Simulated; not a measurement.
# Pt6B2Pr2, PBE: a self-consistent calculation at fixed positions

Program: an electronic-structure code (development build), plane waves with its own PAW datasets. The cell matches entry 1511302 of the Crystallography Open Database, at 1.015 times its volume per atom.

## Input

Lengths are in Å, energies in eV and positions fractional. Keys for the starting density, mixing and convergence are left out.

```yaml
crystal:
  lattice:
    - [8.02931688, 0.0, 0.0]
    - [0.0, 4.01465844, 0.0]
    - [0.0, 0.0, 5.08590397]
  atoms:
    - { symbol: Pt, position: [0.0, 0.5, 0.5] }
    - { symbol: Pt, position: [0.5, 0.5, 0.5] }
    - { symbol: Pt, position: [0.25, 0.0, 0.5] }
    - { symbol: Pt, position: [0.75, 0.0, 0.5] }
    - { symbol: B, position: [0.25, 0.5, 0.665] }
    - { symbol: B, position: [0.75, 0.5, 0.665] }
    - { symbol: Pr, position: [0.0, 0.0, 0.0] }
    - { symbol: Pr, position: [0.5, 0.0, 0.0] }
    - { symbol: Pt, position: [0.25, 0.5, 0.1076] }
    - { symbol: Pt, position: [0.75, 0.5, 0.1076] }
kpoints:
  mp_grid: { grid: [3, 5, 4], shift: [0.0, 0.0, 0.0] }
magnetization:
  spin_polarized: true
scf:
  occupations: { method: fermi_dirac }
hamiltonian:
  pseudopotentials: { kind: paw }
  xc: pbe
basis:
  ecutwfc: 420
```

## Result

- Free energy: -89327.6016 eV per cell, -8932.7602 eV per atom (its zero depends on the PAW datasets)
- Energy extrapolated to zero smearing: -89327.4097 eV per cell
- Valence electrons: 140
- k-points at the start of the run: 31 (the crystal's symmetry wasn't imposed)
- Spin: collinear
- Total spin moment of the cell: about 4.0 μB

Electrons near each atom are the smooth valence density's integral over a sphere (radii in Å: Pt 1.40, B 1.15, Pr 1.40). The spheres may overlap, only waves up to 11 Å⁻¹ are summed, and the values aren't ionic charges. The spin moments are the program's own, from other spheres that don't overlap.

| Atom | Electrons | Spin moment, μB |
|---|---|---|
| Pt 1 | 17.16 | -0.01 |
| Pt 2 | 17.16 | -0.01 |
| Pt 3 | 17.16 | -0.02 |
| Pt 4 | 17.16 | -0.02 |
| B 5 | 3.05 | -0.01 |
| B 6 | 3.05 | -0.01 |
| Pr 7 | 10.51 | 1.95 |
| Pr 8 | 10.51 | 1.95 |
| Pt 9 | 17.18 | -0.04 |
| Pt 10 | 17.18 | -0.04 |

Long-wave Fourier components of the smooth valence density, as its integral over the cell times exp(-iG·r), in electrons:

| h k l | d, Å | Re | Im |
|---|---|---|---|
| 0 0 1 | 5.086 | -19.9 | -14.7 |
| 0 1 0 | 4.015 | -15.0 | 0.00 |
| 2 0 0 | 4.015 | -15.0 | 0.00 |
| 0 1 1 | 3.151 | -4.44 | 11.6 |
| 0 1 -1 | 3.151 | -4.44 | -11.6 |
| 2 0 1 | 3.151 | -4.44 | 11.6 |
| 2 0 -1 | 3.151 | -4.44 | -11.6 |
| 2 1 0 | 2.839 | -7.77 | 0.00 |
| 2 -1 0 | 2.839 | -7.77 | 0.00 |
| 0 0 2 | 2.543 | 47.9 | -19.6 |
| 2 1 1 | 2.479 | 56.1 | -9.40 |
| 2 1 -1 | 2.479 | 56.1 | 9.40 |
| 2 -1 1 | 2.479 | 56.1 | -9.40 |
| 2 -1 -1 | 2.479 | 56.1 | 9.40 |

This state isn't known to be the ground state. An open f shell has many self-consistent states, and a run often ends in a higher one.
